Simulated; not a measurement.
# Al2K2O4, ωPBEh: a self-consistent calculation at fixed positions

Program: an electronic-structure code (development build), plane waves with its own PAW datasets. The cell is strained, with displaced atoms. It was generated, and needn't be a real material.

## Input

Lengths are in Å, energies in eV and positions fractional. Keys for the starting density, mixing and convergence are left out.

```yaml
crystal:
  lattice:
    - [0.00532, 3.808562, 3.809669]
    - [3.804234, 0.002742, 3.812247]
    - [3.743203, 3.75011, 0.063773]
  atoms:
    - { symbol: Al, position: [0.128143, 0.123812, 0.112925] }
    - { symbol: Al, position: [0.872695, 0.856425, 0.892334] }
    - { symbol: K, position: [0.375973, 0.382153, 0.375876] }
    - { symbol: K, position: [0.610092, 0.625856, 0.627038] }
    - { symbol: O, position: [0.999725, 0.992355, 0.00652] }
    - { symbol: O, position: [0.503858, 0.991618, 0.997284] }
    - { symbol: O, position: [0.99735, 0.000227, 0.510545] }
    - { symbol: O, position: [0.005202, 0.514434, 0.994036] }
kpoints:
  mp_grid: { grid: [3, 3, 3], shift: [0, 0, 0] }
magnetization:
  spin_polarized: false
scf:
  occupations: { method: fermi_dirac, width: 0.0202 }
hamiltonian:
  pseudopotentials: { kind: paw }
  xc: wpbeh
basis:
  ecutwfc: 420
```

## Result

The hybrid ran on the mesh above. Its free energy and density were then corrected to a 4×4×4 mesh, by adding the change that a PBE run showed between the two meshes.

- Free energy: -6434.4592 eV per cell, -804.3074 eV per atom (its zero depends on the PAW datasets)
- Valence electrons: 48
- k-points at the start of the run: 14
- Spin: not polarised

Electrons near each atom are the smooth valence density's integral over a sphere (radii in Å: Al 1.40, K 1.40, O 0.95). The spheres may overlap, only waves up to 11 Å⁻¹ are summed, and the values aren't ionic charges.

| Atom | Electrons |
|---|---|
| Al 1 | 5.89 |
| Al 2 | 7.10 |
| K 3 | 7.83 |
| K 4 | 7.83 |
| O 5 | 5.98 |
| O 6 | 5.98 |
| O 7 | 5.94 |
| O 8 | 6.02 |

Long-wave Fourier components of the smooth valence density, as the integral over the cell of the density times exp(-iG·r), in electrons:

| h k l | d, Å | Re | Im |
|---|---|---|---|
| 1 1 1 | 4.387 | -4.16 | 0.57 |
| 0 1 0 | 4.383 | 3.34 | 1.41 |
| 1 0 0 | 4.379 | 3.12 | -0.37 |
| 0 0 1 | 4.290 | 3.69 | 0.50 |
| 1 1 0 | 3.778 | 0.78 | 0.85 |
| 1 0 1 | 3.777 | 0.66 | 0.13 |
| 0 1 1 | 3.770 | 0.24 | 1.05 |
| 2 1 1 | 2.693 | -9.45 | 0.29 |
| 1 2 1 | 2.693 | -9.53 | -0.67 |
| 1 -1 0 | 2.689 | 9.49 | 0.52 |
| 0 1 -1 | 2.650 | 9.37 | 0.72 |
| 1 1 2 | 2.649 | -9.38 | -0.73 |
| 1 0 -1 | 2.645 | 9.34 | 0.18 |
| 2 2 1 | 2.296 | 13.2 | -0.03 |

This state isn't known to be the ground state.
